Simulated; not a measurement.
# I2Na2O4H8, PBE: a self-consistent calculation at fixed positions

Program: an electronic-structure code (development build), plane waves with its own PAW datasets. The cell is a known structure type with other elements put in, at an estimated volume. It was generated, and needn't be a real material.

## Input

Lengths are in Å, energies in eV and positions fractional. Keys for the starting density, mixing and convergence are left out.

```yaml
crystal:
  lattice:
    - [5.715166, 0.0, 0.0]
    - [2.79909, 6.60066, 0.0]
    - [1.177802, 3.237232, 6.440344]
  atoms:
    - { symbol: I, position: [0.25309, 0.13252, 0.22338] }
    - { symbol: I, position: [0.74691, 0.86748, 0.77662] }
    - { symbol: Na, position: [0.297, 0.406, 0.48] }
    - { symbol: Na, position: [0.703, 0.594, 0.52] }
    - { symbol: O, position: [0.985, 0.7067, 0.308] }
    - { symbol: O, position: [0.015, 0.2933, 0.692] }
    - { symbol: O, position: [0.606, 0.4825, 0.3072] }
    - { symbol: O, position: [0.394, 0.5175, 0.6928] }
    - { symbol: H, position: [0.979161, 0.710554, 0.167861] }
    - { symbol: H, position: [0.020839, 0.289446, 0.832139] }
    - { symbol: H, position: [0.071801, 0.81468, 0.287168] }
    - { symbol: H, position: [0.928199, 0.18532, 0.712832] }
    - { symbol: H, position: [0.564661, 0.62891, 0.172618] }
    - { symbol: H, position: [0.435339, 0.37109, 0.827382] }
    - { symbol: H, position: [0.72709, 0.363156, 0.263887] }
    - { symbol: H, position: [0.27291, 0.636844, 0.736113] }
kpoints:
  mp_grid: { grid: [4, 3, 3], shift: [0.0, 0.0, 0.5] }
magnetization:
  spin_polarized: false
scf:
  occupations: { method: fermi_dirac, width: 0.0125 }
  lower_state_search: "off"
hamiltonian:
  pseudopotentials: { kind: paw }
  xc: pbe
basis:
  ecutwfc: 420
```

## Result

- Free energy: -20401.6777 eV per cell, -1275.1049 eV per atom (its zero depends on the PAW datasets)
- Energy extrapolated to zero smearing: -20401.6777 eV per cell
- Valence electrons: 84
- k-points at the start of the run: 19
- Spin: not polarised

Electrons near each atom are the smooth valence density's integral over a sphere (radii in Å: I 1.40, Na 1.40, O 0.95, H 0.66). The spheres may overlap, only waves up to 11 Å⁻¹ are summed, and the values aren't ionic charges.

| Atom | Electrons |
|---|---|
| I 1 | 15.11 |
| I 2 | 15.11 |
| Na 3 | 8.68 |
| Na 4 | 8.68 |
| O 5 | 5.95 |
| O 6 | 5.95 |
| O 7 | 5.95 |
| O 8 | 5.95 |
| H 9 | 0.92 |
| H 10 | 0.92 |
| H 11 | 0.93 |
| H 12 | 0.93 |
| H 13 | 0.92 |
| H 14 | 0.92 |
| H 15 | 0.92 |
| H 16 | 0.92 |

Long-wave Fourier components of the smooth valence density, as its integral over the cell times exp(-iG·r), in electrons:

| h k l | d, Å | Re | Im |
|---|---|---|---|
| 0 0 1 | 6.440 | -18.3 | 0.00 |
| 0 1 0 | 5.897 | -9.66 | 0.00 |
| 0 1 1 | 5.851 | 9.83 | 0.00 |
| 1 0 0 | 5.260 | -1.56 | 0.00 |
| 1 1 0 | 4.902 | -17.8 | 0.00 |
| 1 1 1 | 4.783 | -12.8 | 0.00 |
| 1 0 -1 | 4.130 | 21.7 | 0.00 |
| 1 0 1 | 4.019 | -15.1 | 0.00 |
| 0 1 -1 | 3.615 | 26.7 | 0.00 |
| 0 1 2 | 3.583 | -24.0 | 0.00 |
| 1 2 1 | 3.470 | -7.77 | 0.00 |
| 1 -1 -1 | 3.390 | 22.3 | 0.00 |
| 1 1 -1 | 3.376 | 8.23 | 0.00 |
| 1 -1 0 | 3.367 | 32.4 | 0.00 |

This state isn't known to be the ground state.
